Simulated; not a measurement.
# Lu2, a composed functional: a self-consistent calculation at fixed positions

Program: an electronic-structure code (development build), plane waves with its own PAW datasets. The cell is a known structure type with other elements put in, then strained and with its atoms displaced. It was generated, and needn't be a real material.

## Input

Lengths are in Å, energies in eV and positions fractional. Keys for the starting density, mixing and convergence are left out.

```yaml
crystal:
  lattice:
    - [3.534276, 0.022205, -0.0204]
    - [-1.747907, 3.073375, 0.000888]
    - [-0.032254, -0.017001, 5.472694]
  atoms:
    - { symbol: Lu, position: [0.249581, 0.587144, 0.206763] }
    - { symbol: Lu, position: [0.592758, 0.310021, 0.756362] }
kpoints:
  mp_grid: { grid: [6, 6, 4], shift: [0.5, 0.0, 0.0] }
magnetization:
  spin_polarized: false
scf:
  occupations: { method: fermi_dirac }
  lower_state_search: "off"
hamiltonian:
  pseudopotentials: { kind: paw }
  xc: { exchange: { b88: 0.12, pbe: 0.88 }, correlation: lyp }
basis:
  ecutwfc: 420
```

## Result

- Free energy: -29450.6046 eV per cell, -14725.3023 eV per atom (its zero depends on the PAW datasets)
- Energy extrapolated to zero smearing: -29450.5469 eV per cell
- Valence electrons: 50
- k-points at the start of the run: 72
- Spin: not polarised

Electrons near each atom are the smooth valence density's integral over a sphere (radii in Å: Lu 1.40). The spheres may overlap, only waves up to 11 Å⁻¹ are summed, and the values aren't ionic charges.

| Atom | Electrons |
|---|---|
| Lu 1 | 22.91 |
| Lu 2 | 22.91 |

Long-wave Fourier components of the smooth valence density, as its integral over the cell times exp(-iG·r), in electrons:

| h k l | d, Å | Re | Im |
|---|---|---|---|
| 0 0 1 | 5.472 | 6.80 | 0.79 |
| 0 1 0 | 3.084 | -21.3 | -7.13 |
| 1 0 0 | 3.083 | -14.5 | -7.83 |
| 1 -1 0 | 3.050 | -12.6 | -2.19 |
| 0 0 2 | 2.736 | -30.0 | -7.07 |
| 1 0 -1 | 2.701 | 23.8 | 9.47 |
| 0 1 -1 | 2.694 | -26.8 | -5.64 |
| 0 1 1 | 2.680 | 18.9 | 8.89 |
| 1 -1 -1 | 2.672 | -31.0 | -1.75 |
| 1 0 1 | 2.671 | -24.6 | -17.3 |
| 1 -1 1 | 2.656 | 26.2 | 7.76 |
| 1 0 -2 | 2.060 | 18.0 | 4.87 |
| 0 1 -2 | 2.053 | 9.88 | 0.91 |
| 1 -1 -2 | 2.044 | 1.82 | -0.11 |

This state isn't known to be the ground state.
